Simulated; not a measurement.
# Ce3GaBr3, revPBE: a self-consistent calculation at fixed positions

Program: an electronic-structure code (development build), plane waves with its own PAW datasets. The cell matches entry 8102915 of the Crystallography Open Database, at 1.008 times its volume per atom.

## Input

Lengths are in Å, energies in eV and positions fractional. Keys for the starting density, mixing and convergence are left out.

```yaml
crystal:
  lattice:
    - [6.020519, 0.0, 0.0]
    - [0.0, 6.020519, 0.0]
    - [0.0, 0.0, 6.020519]
  atoms:
    - { symbol: Ce, position: [0.5, 0.5, 0.0] }
    - { symbol: Ce, position: [0.0, 0.5, 0.5] }
    - { symbol: Ce, position: [0.5, 0.0, 0.5] }
    - { symbol: Ga, position: [0.5, 0.5, 0.5] }
    - { symbol: Br, position: [0.5, 0.0, 0.0] }
    - { symbol: Br, position: [0.0, 0.5, 0.0] }
    - { symbol: Br, position: [0.0, 0.0, 0.5] }
kpoints:
  mp_grid: { grid: [3, 3, 3], shift: [0.0, 0.0, 0.0] }
magnetization:
  spin_polarized: false
scf:
  occupations: { method: fermi_dirac }
  lower_state_search: "off"
hamiltonian:
  pseudopotentials: { kind: paw }
  xc: revpbe
basis:
  ecutwfc: 420
```

## Result

- Free energy: -31906.1419 eV per cell, -4558.0203 eV per atom (its zero depends on the PAW datasets)
- Energy extrapolated to zero smearing: -31905.6883 eV per cell
- Valence electrons: 70
- k-points at the start of the run: 4
- Spin: not polarised

Electrons near each atom are the smooth valence density's integral over a sphere (radii in Å: Ce 1.40, Ga 1.40, Br 1.40). The spheres may overlap, only waves up to 11 Å⁻¹ are summed, and the values aren't ionic charges.

| Atom | Electrons |
|---|---|
| Ce 1 | 9.33 |
| Ce 2 | 9.33 |
| Ce 3 | 9.33 |
| Ga 4 | 12.17 |
| Br 5 | 6.18 |
| Br 6 | 6.18 |
| Br 7 | 6.18 |

Long-wave Fourier components of the smooth valence density, as its integral over the cell times exp(-iG·r), in electrons:

| h k l | d, Å | Re | Im |
|---|---|---|---|
| 0 0 1 | 6.021 | -15.5 | 0.00 |
| 0 1 0 | 6.021 | -15.5 | 0.00 |
| 1 0 0 | 6.021 | -15.5 | 0.00 |
| 0 1 1 | 4.257 | -0.73 | 0.00 |
| 0 1 -1 | 4.257 | -0.73 | 0.00 |
| 1 0 1 | 4.257 | -0.73 | 0.00 |
| 1 0 -1 | 4.257 | -0.73 | 0.00 |
| 1 1 0 | 4.257 | -0.73 | 0.00 |
| 1 -1 0 | 4.257 | -0.73 | 0.00 |
| 1 1 1 | 3.476 | -3.56 | 0.00 |
| 1 1 -1 | 3.476 | -3.56 | 0.00 |
| 1 -1 1 | 3.476 | -3.56 | 0.00 |
| 1 -1 -1 | 3.476 | -3.56 | 0.00 |
| 0 0 2 | 3.010 | 31.5 | 0.00 |

This state isn't known to be the ground state.
